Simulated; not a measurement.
# Sn12Ni3, PBE: a self-consistent calculation at fixed positions

Program: an electronic-structure code (development build), plane waves with its own PAW datasets. The cell is a known structure type with other elements put in, then strained and with its atoms displaced. It was generated, and needn't be a real material.

## Input

Lengths are in Å, energies in eV and positions fractional. Keys for the starting density, mixing and convergence are left out.

```yaml
crystal:
  lattice:
    - [8.512516, -0.236343, -0.210334]
    - [-3.118972, 7.824751, 0.194722]
    - [-0.132613, -0.994037, 5.043715]
  atoms:
    - { symbol: Sn, position: [0.117562, 0.292186, 0.787736] }
    - { symbol: Sn, position: [0.88055, 0.691382, 0.207941] }
    - { symbol: Sn, position: [0.77702, 0.841148, 0.614406] }
    - { symbol: Sn, position: [0.234507, 0.162709, 0.39751] }
    - { symbol: Ni, position: [0.326969, 0.620482, 0.065782] }
    - { symbol: Ni, position: [0.680081, 0.386853, 0.943195] }
    - { symbol: Sn, position: [0.545597, 0.581628, 0.724581] }
    - { symbol: Sn, position: [0.446524, 0.432639, 0.275097] }
    - { symbol: Ni, position: [0.000519, 0.984823, 0.992672] }
    - { symbol: Sn, position: [0.568557, 0.925321, 0.343721] }
    - { symbol: Sn, position: [0.44934, 0.089865, 0.653722] }
    - { symbol: Sn, position: [0.092733, 0.637293, 0.389966] }
    - { symbol: Sn, position: [0.910976, 0.371917, 0.601316] }
    - { symbol: Sn, position: [0.213368, 0.835213, 0.823868] }
    - { symbol: Sn, position: [0.783426, 0.170905, 0.170606] }
kpoints:
  mp_grid: { grid: [3, 3, 4], shift: [0.0, 0.0, 0.5] }
magnetization:
  spin_polarized: false
scf:
  occupations: { method: fermi_dirac }
  lower_state_search: "off"
hamiltonian:
  pseudopotentials: { kind: paw }
  xc: pbe
basis:
  ecutwfc: 420
```

## Result

- Free energy: -89796.6560 eV per cell, -5986.4437 eV per atom (its zero depends on the PAW datasets)
- Energy extrapolated to zero smearing: -89796.5398 eV per cell
- Valence electrons: 222
- k-points at the start of the run: 18
- Spin: not polarised

Electrons near each atom are the smooth valence density's integral over a sphere (radii in Å: Sn 1.40, Ni 1.38). The spheres may overlap, only waves up to 11 Å⁻¹ are summed, and the values aren't ionic charges.

| Atom | Electrons |
|---|---|
| Sn 1 | 12.57 |
| Sn 2 | 12.70 |
| Sn 3 | 12.64 |
| Sn 4 | 12.65 |
| Ni 5 | 17.58 |
| Ni 6 | 17.57 |
| Sn 7 | 12.59 |
| Sn 8 | 12.62 |
| Ni 9 | 17.60 |
| Sn 10 | 12.65 |
| Sn 11 | 12.64 |
| Sn 12 | 12.87 |
| Sn 13 | 12.75 |
| Sn 14 | 12.45 |
| Sn 15 | 12.50 |

Long-wave Fourier components of the smooth valence density, as its integral over the cell times exp(-iG·r), in electrons:

| h k l | d, Å | Re | Im |
|---|---|---|---|
| 1 0 0 | 7.771 | 3.08 | 0.80 |
| 0 1 0 | 7.610 | -7.90 | 1.87 |
| 1 -1 0 | 7.064 | 7.15 | -1.83 |
| 0 0 1 | 5.053 | 10.8 | 0.21 |
| 0 1 -1 | 4.609 | -16.5 | -0.51 |
| 1 1 0 | 4.583 | 21.1 | 1.70 |
| 1 0 -1 | 4.475 | 5.41 | -0.37 |
| 1 -1 1 | 4.240 | 14.8 | 1.17 |
| 2 -1 0 | 4.228 | 8.31 | -5.74 |
| 1 -2 0 | 4.150 | 8.32 | -3.13 |
| 1 0 1 | 4.033 | 7.53 | 2.57 |
| 1 -1 -1 | 3.991 | 0.98 | -4.35 |
| 0 1 1 | 3.899 | 0.94 | 5.15 |
| 2 0 0 | 3.885 | 0.28 | 0.74 |

This state isn't known to be the ground state.
